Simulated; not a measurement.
# Hf7O16, PBE: a self-consistent calculation at fixed positions

Program: an electronic-structure code (development build), plane waves with its own PAW datasets. The cell is a crystal's, with a point defect. It was generated, and needn't be a real material.

## Input

Lengths are in Å, energies in eV and positions fractional. Keys for the starting density, mixing and convergence are left out.

```yaml
crystal:
  lattice:
    - [0.0, 5.0721506, 5.0721506]
    - [5.0721506, 0.0, 5.0721506]
    - [5.0721506, 5.0721506, 0.0]
  atoms:
    - { symbol: Hf, position: [0.0, 0.0, 0.5] }
    - { symbol: Hf, position: [0.0, 0.5, 0.0] }
    - { symbol: Hf, position: [0.0, 0.5, 0.5] }
    - { symbol: Hf, position: [0.5, 0.0, 0.0] }
    - { symbol: Hf, position: [0.5, 0.0, 0.5] }
    - { symbol: Hf, position: [0.5, 0.5, 0.0] }
    - { symbol: Hf, position: [0.5, 0.5, 0.5] }
    - { symbol: O, position: [0.127995675, 0.127995675, 0.127995675], spin: 0.125 }
    - { symbol: O, position: [0.127995675, 0.127995675, 0.616012974], spin: 0.125 }
    - { symbol: O, position: [0.127995675, 0.616012974, 0.127995675], spin: 0.125 }
    - { symbol: O, position: [0.125, 0.625, 0.625] }
    - { symbol: O, position: [0.616012974, 0.127995675, 0.127995675], spin: 0.125 }
    - { symbol: O, position: [0.625, 0.125, 0.625] }
    - { symbol: O, position: [0.625, 0.625, 0.125] }
    - { symbol: O, position: [0.625, 0.625, 0.625] }
    - { symbol: O, position: [0.375, 0.375, 0.375] }
    - { symbol: O, position: [0.375, 0.375, 0.875] }
    - { symbol: O, position: [0.375, 0.875, 0.375] }
    - { symbol: O, position: [0.383987026, 0.872004325, 0.872004325], spin: 0.125 }
    - { symbol: O, position: [0.875, 0.375, 0.375] }
    - { symbol: O, position: [0.872004325, 0.383987026, 0.872004325], spin: 0.125 }
    - { symbol: O, position: [0.872004325, 0.872004325, 0.383987026], spin: 0.125 }
    - { symbol: O, position: [0.872004325, 0.872004325, 0.872004325], spin: 0.125 }
kpoints:
  mp_grid: { grid: [3, 3, 3], shift: [0.0, 0.0, 0.0] }
magnetization:
  spin_polarized: true
scf:
  occupations: { method: fermi_dirac, width: 0.0639 }
hamiltonian:
  pseudopotentials: { kind: paw }
  xc: pbe
basis:
  ecutwfc: 420
total_charge: -3
```

## Result

- Free energy: -119112.7816 eV per cell, -5178.8166 eV per atom (its zero depends on the PAW datasets)
- Energy extrapolated to zero smearing: -119112.7332 eV per cell
- Valence electrons: 281
- k-points at the start of the run: 4
- Spin: collinear, with every site's spin moment under 0.01 μB

Electrons near each atom are the smooth valence density's integral over a sphere (radii in Å: Hf 1.40, O 0.95). The spheres may overlap, only waves up to 11 Å⁻¹ are summed, and the values aren't ionic charges.

| Atom | Electrons |
|---|---|
| Hf 1 | 24.29 |
| Hf 2 | 24.29 |
| Hf 3 | 24.29 |
| Hf 4 | 24.29 |
| Hf 5 | 24.29 |
| Hf 6 | 24.29 |
| Hf 7 | 24.28 |
| O 8 | 5.75 |
| O 9 | 5.75 |
| O 10 | 5.75 |
| O 11 | 5.85 |
| O 12 | 5.75 |
| O 13 | 5.85 |
| O 14 | 5.85 |
| O 15 | 5.85 |
| O 16 | 5.85 |
| O 17 | 5.85 |
| O 18 | 5.85 |
| O 19 | 5.75 |
| O 20 | 5.85 |
| O 21 | 5.75 |
| O 22 | 5.75 |
| O 23 | 5.75 |

Long-wave Fourier components of the smooth valence density, as its integral over the cell times exp(-iG·r), in electrons:

| h k l | d, Å | Re | Im |
|---|---|---|---|
| 0 0 1 | 5.857 | -23.4 | 0.00 |
| 0 1 0 | 5.857 | -23.4 | 0.00 |
| 1 0 0 | 5.857 | -23.4 | 0.00 |
| 1 1 1 | 5.857 | -23.4 | 0.00 |
| 0 1 1 | 5.072 | -23.5 | 0.00 |
| 1 0 1 | 5.072 | -23.5 | 0.00 |
| 1 1 0 | 5.072 | -23.5 | 0.00 |
| 0 1 -1 | 3.587 | -19.0 | 0.00 |
| 1 0 -1 | 3.587 | -19.0 | 0.00 |
| 1 1 2 | 3.587 | -19.0 | 0.00 |
| 1 2 1 | 3.587 | -19.0 | 0.00 |
| 1 -1 0 | 3.587 | -19.0 | 0.00 |
| 2 1 1 | 3.587 | -19.0 | 0.00 |
| 0 1 2 | 3.059 | -17.7 | 0.00 |

This state isn't known to be the ground state.
